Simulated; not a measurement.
# K4Se4, r2SCAN: a self-consistent calculation at fixed positions

Program: an electronic-structure code (development build), plane waves with its own PAW datasets. The cell is a known structure type with other elements put in, then strained and with its atoms displaced. It was generated, and needn't be a real material.

## Input

Lengths are in Å, energies in eV and positions fractional. Keys for the starting density, mixing and convergence are left out.

```yaml
crystal:
  lattice:
    - [-4.261835, 4.251782, 3.836894]
    - [4.311512, -4.112881, 3.734669]
    - [4.303399, 4.154445, -3.677753]
  atoms:
    - { symbol: K, position: [0.226134, 0.282257, 0.938132] }
    - { symbol: K, position: [0.742631, 0.735623, 0.998948] }
    - { symbol: K, position: [0.690382, 0.242044, 0.458214] }
    - { symbol: K, position: [0.264163, 0.743635, 0.492817] }
    - { symbol: Se, position: [0.712125, 0.216827, 0.866742] }
    - { symbol: Se, position: [0.206024, 0.344647, 0.518349] }
    - { symbol: Se, position: [0.342158, 0.843956, 0.150301] }
    - { symbol: Se, position: [0.844588, 0.7038, 0.489599] }
kpoints:
  mp_grid: { grid: [3, 3, 3], shift: [0.5, 0.0, 0.0] }
magnetization:
  spin_polarized: false
scf:
  occupations: { method: fermi_dirac, width: 0.0168 }
  lower_state_search: "off"
hamiltonian:
  pseudopotentials: { kind: paw }
  xc: r2scan
basis:
  ecutwfc: 500
```

## Result

- Free energy: -28084.8362 eV per cell, -3510.6045 eV per atom (its zero depends on the PAW datasets)
- Energy extrapolated to zero smearing: -28084.8260 eV per cell
- Valence electrons: 100
- k-points at the start of the run: 14
- Spin: not polarised

Electrons near each atom are the smooth valence density's integral over a sphere (radii in Å: K 1.40, Se 1.40). The spheres may overlap, only waves up to 11 Å⁻¹ are summed, and the values aren't ionic charges.

| Atom | Electrons |
|---|---|
| K 1 | 7.82 |
| K 2 | 7.80 |
| K 3 | 8.00 |
| K 4 | 7.97 |
| Se 5 | 14.81 |
| Se 6 | 14.83 |
| Se 7 | 14.87 |
| Se 8 | 14.81 |

Long-wave Fourier components of the smooth valence density, as the integral over the cell of the density times exp(-iG·r), in electrons:

| h k l | d, Å | Re | Im |
|---|---|---|---|
| 0 0 1 | 6.043 | -11.0 | 0.35 |
| 1 -1 0 | 5.987 | -10.5 | 0.11 |
| 1 0 0 | 5.730 | -1.87 | -0.40 |
| 0 1 0 | 5.722 | -3.27 | -0.13 |
| 1 0 -1 | 5.649 | -1.27 | 0.56 |
| 0 1 -1 | 5.522 | -6.71 | 1.64 |
| 1 -1 -1 | 4.307 | -5.84 | -2.80 |
| 1 -1 1 | 4.201 | -11.8 | 8.20 |
| 1 1 -1 | 3.784 | 24.2 | -13.2 |
| 0 1 1 | 3.470 | 33.3 | -7.87 |
| 1 0 1 | 3.443 | -23.9 | 8.44 |
| 2 -1 -1 | 3.416 | -36.8 | 4.01 |
| 2 -1 0 | 3.406 | 39.3 | -3.31 |
| 1 -2 0 | 3.401 | -32.6 | -5.82 |

This state isn't known to be the ground state.
